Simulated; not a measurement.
# Pb2Ag4, a composed functional: a self-consistent calculation at fixed positions

Program: an electronic-structure code (development build), plane waves with its own PAW datasets. The cell is a known structure type with other elements put in, then strained and with its atoms displaced. It was generated, and needn't be a real material.

## Input

Lengths are in Å, energies in eV and positions fractional. Keys for the starting density, mixing and convergence are left out.

```yaml
crystal:
  lattice:
    - [-0.001056, 3.871586, 3.870713]
    - [3.871743, -0.001295, 3.870951]
    - [3.870754, 3.870835, -0.000306]
  atoms:
    - { symbol: Pb, position: [0.977187, 0.042226, 0.017885] }
    - { symbol: Pb, position: [0.278708, 0.192695, 0.243652] }
    - { symbol: Ag, position: [0.592202, 0.627918, 0.690944] }
    - { symbol: Ag, position: [0.166855, 0.656902, 0.538232] }
    - { symbol: Ag, position: [0.603188, 0.720364, 0.118274] }
    - { symbol: Ag, position: [0.612823, 0.157801, 0.580834] }
kpoints:
  mp_grid: { grid: [2, 2, 2], shift: [0, 0, 0] }
magnetization:
  spin_polarized: false
scf:
  occupations: { method: fermi_dirac }
hamiltonian:
  pseudopotentials: { kind: paw }
  xc:
    exchange: pbe
    correlation: pbe
    exx: { coeff: 0.373, omega: 0.203 }
basis:
  ecutwfc: 420
```

## Result

The hybrid ran on the mesh above. Its free energy and density were then corrected to a 4×4×4 mesh, by adding the change that a PBE run showed between the two meshes.

- Free energy: -54203.3611 eV per cell, -9033.8935 eV per atom (its zero depends on the PAW datasets)
- Valence electrons: 104
- k-points at the start of the run: 8
- Spin: not polarised

Electrons near each atom are the smooth valence density's integral over a sphere (radii in Å: Pb 1.40, Ag 1.40). The spheres may overlap, only waves up to 11 Å⁻¹ are summed, and the values aren't ionic charges.

| Atom | Electrons |
|---|---|
| Pb 1 | 12.08 |
| Pb 2 | 12.16 |
| Ag 3 | 18.21 |
| Ag 4 | 18.37 |
| Ag 5 | 18.45 |
| Ag 6 | 18.26 |

Long-wave Fourier components of the smooth valence density, as its integral over the cell times exp(-iG·r), in electrons:

| h k l | d, Å | Re | Im |
|---|---|---|---|
| 0 1 0 | 4.471 | -0.34 | 14.3 |
| 1 0 0 | 4.471 | -21.3 | 6.02 |
| 0 0 1 | 4.470 | -12.4 | 3.94 |
| 1 1 1 | 4.469 | -13.0 | -14.2 |
| 1 0 1 | 3.872 | -4.58 | 1.98 |
| 0 1 1 | 3.872 | 5.63 | -7.13 |
| 1 1 0 | 3.871 | 4.76 | -2.67 |
| 1 -1 0 | 2.739 | 9.14 | 7.28 |
| 0 1 -1 | 2.738 | 12.8 | 10.1 |
| 1 0 -1 | 2.737 | 14.5 | 12.1 |
| 1 2 1 | 2.737 | 6.24 | -7.48 |
| 2 1 1 | 2.737 | 12.9 | 1.41 |
| 1 1 2 | 2.737 | 12.8 | 22.6 |
| 1 -1 1 | 2.335 | 26.6 | -0.14 |

This state isn't known to be the ground state.
